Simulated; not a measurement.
# NiAgO2, HSE06: a self-consistent calculation at fixed positions

Program: an electronic-structure code (development build), plane waves with its own PAW datasets. The cell matches entry 1509486 of the Crystallography Open Database, at 0.973 times its volume per atom.

## Input

Lengths are in Å, energies in eV and positions fractional. Keys for the starting density, mixing and convergence are left out.

```yaml
crystal:
  lattice:
    - [1.45623967, 0.84076411, 6.0680749]
    - [-1.45623967, 0.84076411, 6.0680749]
    - [0.0, -1.68151831, 6.0680749]
  atoms:
    - { symbol: Ni, position: [0.5, 0.5, 0.5], spin: 1.4 }
    - { symbol: Ag, position: [0.0, 0.0, 0.0] }
    - { symbol: O, position: [0.1155, 0.1155, 0.1155] }
    - { symbol: O, position: [0.8845, 0.8845, 0.8845] }
  symmetry: { detect: false, time_reversal: true }
kpoints:
  mp_grid: { grid: [7, 7, 7], shift: [0, 0, 0] }
magnetization:
  spin_polarized: true
scf:
  occupations: { method: fermi_dirac, width: 0.0311 }
hamiltonian:
  pseudopotentials: { kind: paw }
  xc: hse06
basis:
  ecutwfc: 420
```

## Result

- Free energy: -14563.5242 eV per cell, -3640.8810 eV per atom (its zero depends on the PAW datasets)
- Valence electrons: 49
- Spin: collinear
- Total spin moment of the cell: about 1.0 μB

Electrons near each atom are the smooth valence density's integral over a sphere (radii in Å: Ni 1.38, Ag 1.40, O 0.95). The spheres may overlap, only waves up to 11 Å⁻¹ are summed, and the values aren't ionic charges. The spin moments are the program's own, from other spheres that don't overlap.

| Atom | Electrons | Spin moment, μB |
|---|---|---|
| Ni 1 | 18.63 | 0.93 |
| Ag 2 | 18.13 | -0.01 |
| O 3 | 5.73 | 0.02 |
| O 4 | 5.73 | 0.02 |

Long-wave Fourier components of the smooth valence density, as its integral over the cell times exp(-iG·r), in electrons:

| h k l | d, Å | Re | Im |
|---|---|---|---|
| 1 1 1 | 6.068 | -5.94 | 0.00 |
| 2 2 2 | 3.034 | 23.1 | 0.00 |
| 0 0 1 | 2.498 | 4.44 | 0.00 |
| 0 1 0 | 2.498 | 4.45 | 0.00 |
| 1 0 0 | 2.498 | 4.45 | 0.00 |
| 1 1 0 | 2.431 | 23.4 | 0.00 |
| 0 1 1 | 2.431 | 23.5 | 0.00 |
| 1 0 1 | 2.431 | 23.5 | 0.00 |
| 1 2 1 | 2.206 | 14.1 | 0.00 |
| 2 1 1 | 2.206 | 14.1 | 0.00 |
| 1 1 2 | 2.206 | 14.1 | 0.00 |
| 2 2 1 | 2.073 | -7.38 | 0.00 |
| 2 1 2 | 2.073 | -7.51 | 0.00 |
| 1 2 2 | 2.073 | -7.51 | 0.00 |

This state isn't known to be the ground state.
